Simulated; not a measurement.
# Pd2Be2Se10Rb2, PBE: a self-consistent calculation at fixed positions

Program: an electronic-structure code (development build), plane waves with its own PAW datasets. The cell is a known structure type with other elements put in, then strained and with its atoms displaced. It was generated, and needn't be a real material.

## Input

Lengths are in Å, energies in eV and positions fractional. Keys for the starting density, mixing and convergence are left out.

```yaml
crystal:
  lattice:
    - [6.108965, 0.06882, 0.045523]
    - [0.07998, 7.048847, -0.060969]
    - [-1.804688, -0.094775, 8.351622]
  atoms:
    - { symbol: Pd, position: [0.513723, 0.998577, 0.509763] }
    - { symbol: Pd, position: [0.476494, 0.480149, 0.487954] }
    - { symbol: Be, position: [0.118655, 0.266067, 0.616326] }
    - { symbol: Be, position: [0.913572, 0.744961, 0.411076] }
    - { symbol: Se, position: [0.705374, 0.271169, 0.659805] }
    - { symbol: Se, position: [0.310345, 0.766307, 0.368004] }
    - { symbol: Se, position: [0.736192, 0.254354, 0.886735] }
    - { symbol: Se, position: [0.299852, 0.765447, 0.123421] }
    - { symbol: Se, position: [0.022071, 0.759672, 0.663719] }
    - { symbol: Se, position: [0.965629, 0.246054, 0.344965] }
    - { symbol: Se, position: [0.334657, 0.993104, 0.712127] }
    - { symbol: Se, position: [0.662224, 0.477835, 0.274657] }
    - { symbol: Se, position: [0.718469, 0.001091, 0.275137] }
    - { symbol: Se, position: [0.331543, 0.515788, 0.705415] }
    - { symbol: Rb, position: [0.252956, 0.248911, 0.050808] }
    - { symbol: Rb, position: [0.762066, 0.7443, 0.947112] }
kpoints:
  mp_grid: { grid: [3, 3, 2], shift: [0.0, 0.5, 0.5] }
magnetization:
  spin_polarized: false
scf:
  occupations: { method: fermi_dirac, width: 0.012 }
  lower_state_search: "off"
hamiltonian:
  pseudopotentials: { kind: paw }
  xc: pbe
basis:
  ecutwfc: 420
```

## Result

- Free energy: -75357.3594 eV per cell, -4709.8350 eV per atom (its zero depends on the PAW datasets)
- Energy extrapolated to zero smearing: -75357.3545 eV per cell
- Valence electrons: 218
- k-points at the start of the run: 9
- Spin: not polarised

Electrons near each atom are the smooth valence density's integral over a sphere (radii in Å: Pd 1.40, Be 1.31, Se 1.40, Rb 1.40). The spheres may overlap, only waves up to 11 Å⁻¹ are summed, and the values aren't ionic charges.

| Atom | Electrons |
|---|---|
| Pd 1 | 17.71 |
| Pd 2 | 17.79 |
| Be 3 | 1.78 |
| Be 4 | 1.82 |
| Se 5 | 15.92 |
| Se 6 | 15.68 |
| Se 7 | 15.69 |
| Se 8 | 15.33 |
| Se 9 | 15.09 |
| Se 10 | 15.12 |
| Se 11 | 15.25 |
| Se 12 | 15.14 |
| Se 13 | 15.14 |
| Se 14 | 15.31 |
| Rb 15 | 7.51 |
| Rb 16 | 7.50 |

Long-wave Fourier components of the smooth valence density, as its integral over the cell times exp(-iG·r), in electrons:

| h k l | d, Å | Re | Im |
|---|---|---|---|
| 0 0 1 | 8.364 | -46.1 | 0.83 |
| 0 1 0 | 7.047 | 1.77 | -1.97 |
| 1 0 0 | 5.980 | -40.4 | 2.38 |
| 0 1 -1 | 5.437 | -10.1 | 0.74 |
| 1 0 -1 | 5.414 | 11.5 | 4.81 |
| 0 1 1 | 5.343 | 10.8 | -1.89 |
| 1 1 0 | 4.602 | 49.3 | -0.98 |
| 1 -1 0 | 4.519 | -40.2 | 2.00 |
| 1 0 1 | 4.454 | 29.4 | 5.15 |
| 1 1 -1 | 4.353 | 16.4 | -0.56 |
| 1 -1 -1 | 4.236 | -22.7 | 2.95 |
| 0 0 2 | 4.182 | -23.9 | -2.90 |
| 1 0 -2 | 3.811 | 15.0 | -11.3 |
| 1 1 1 | 3.772 | -34.9 | -9.22 |

This state isn't known to be the ground state.
